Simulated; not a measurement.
# K2Gd2S4, a composed functional: a self-consistent calculation at fixed positions

Program: an electronic-structure code (development build), plane waves with its own PAW datasets. The cell is strained, with displaced atoms. It was generated, and needn't be a real material.

## Input

Lengths are in Å, energies in eV and positions fractional. Keys for the starting density, mixing and convergence are left out.

```yaml
crystal:
  lattice:
    - [6.165998, 3.632117, -0.013118]
    - [-2.006206, 3.547028, -0.058952]
    - [2.096397, 1.112438, 7.380675]
  atoms:
    - { symbol: K, position: [0.001211, 0.041908, 0.992423] }
    - { symbol: K, position: [0.474788, 0.545527, 0.020596] }
    - { symbol: Gd, position: [0.993491, 0.539214, 0.466658] }
    - { symbol: Gd, position: [0.531144, 0.965951, 0.509187] }
    - { symbol: S, position: [0.200514, 0.487994, 0.736865] }
    - { symbol: S, position: [0.76667, 0.965637, 0.74281] }
    - { symbol: S, position: [0.23333, 0.043296, 0.291785] }
    - { symbol: S, position: [0.739418, 0.506915, 0.259673] }
kpoints:
  mp_grid: { grid: [3, 5, 3], shift: [0.0, 0.5, 0.0] }
magnetization:
  spin_polarized: false
scf:
  occupations: { method: fermi_dirac, width: 0.0186 }
  lower_state_search: "off"
hamiltonian:
  pseudopotentials: { kind: paw }
  xc: { exchange: { pbe: 0.88, slater: 0.12 }, correlation: lyp }
basis:
  ecutwfc: 420
```

## Result

- Free energy: -25232.4659 eV per cell, -3154.0582 eV per atom (its zero depends on the PAW datasets)
- Energy extrapolated to zero smearing: -25232.4495 eV per cell
- Valence electrons: 78
- k-points at the start of the run: 23
- Spin: not polarised

Electrons near each atom are the smooth valence density's integral over a sphere (radii in Å: K 1.40, Gd 1.40, S 1.32). The spheres may overlap, only waves up to 11 Å⁻¹ are summed, and the values aren't ionic charges.

| Atom | Electrons |
|---|---|
| K 1 | 7.93 |
| K 2 | 7.87 |
| Gd 3 | 15.77 |
| Gd 4 | 15.69 |
| S 5 | 5.24 |
| S 6 | 5.28 |
| S 7 | 5.35 |
| S 8 | 5.36 |

Long-wave Fourier components of the smooth valence density, as its integral over the cell times exp(-iG·r), in electrons:

| h k l | d, Å | Re | Im |
|---|---|---|---|
| 0 0 1 | 7.383 | -18.3 | -2.82 |
| 1 0 0 | 6.815 | 2.81 | 2.62 |
| 1 0 1 | 6.001 | -0.31 | -4.39 |
| 1 0 -1 | 4.386 | 0.11 | -2.43 |
| 0 1 0 | 4.073 | -0.08 | 5.71 |
| 1 0 2 | 3.761 | -1.10 | 9.65 |
| 0 0 2 | 3.691 | 21.0 | 3.96 |
| 0 1 -1 | 3.611 | -0.27 | -9.38 |
| 1 1 0 | 3.536 | -14.4 | -0.34 |
| 2 0 1 | 3.530 | -8.90 | 3.87 |
| 0 1 1 | 3.524 | -1.26 | -0.83 |
| 1 -1 0 | 3.458 | -9.31 | 5.21 |
| 2 0 0 | 3.408 | 20.8 | -4.20 |
| 1 -1 1 | 3.372 | 18.3 | 3.00 |

A later search on this cell and these settings reached a state 1.2 meV per atom lower, so the state above isn't the ground state.
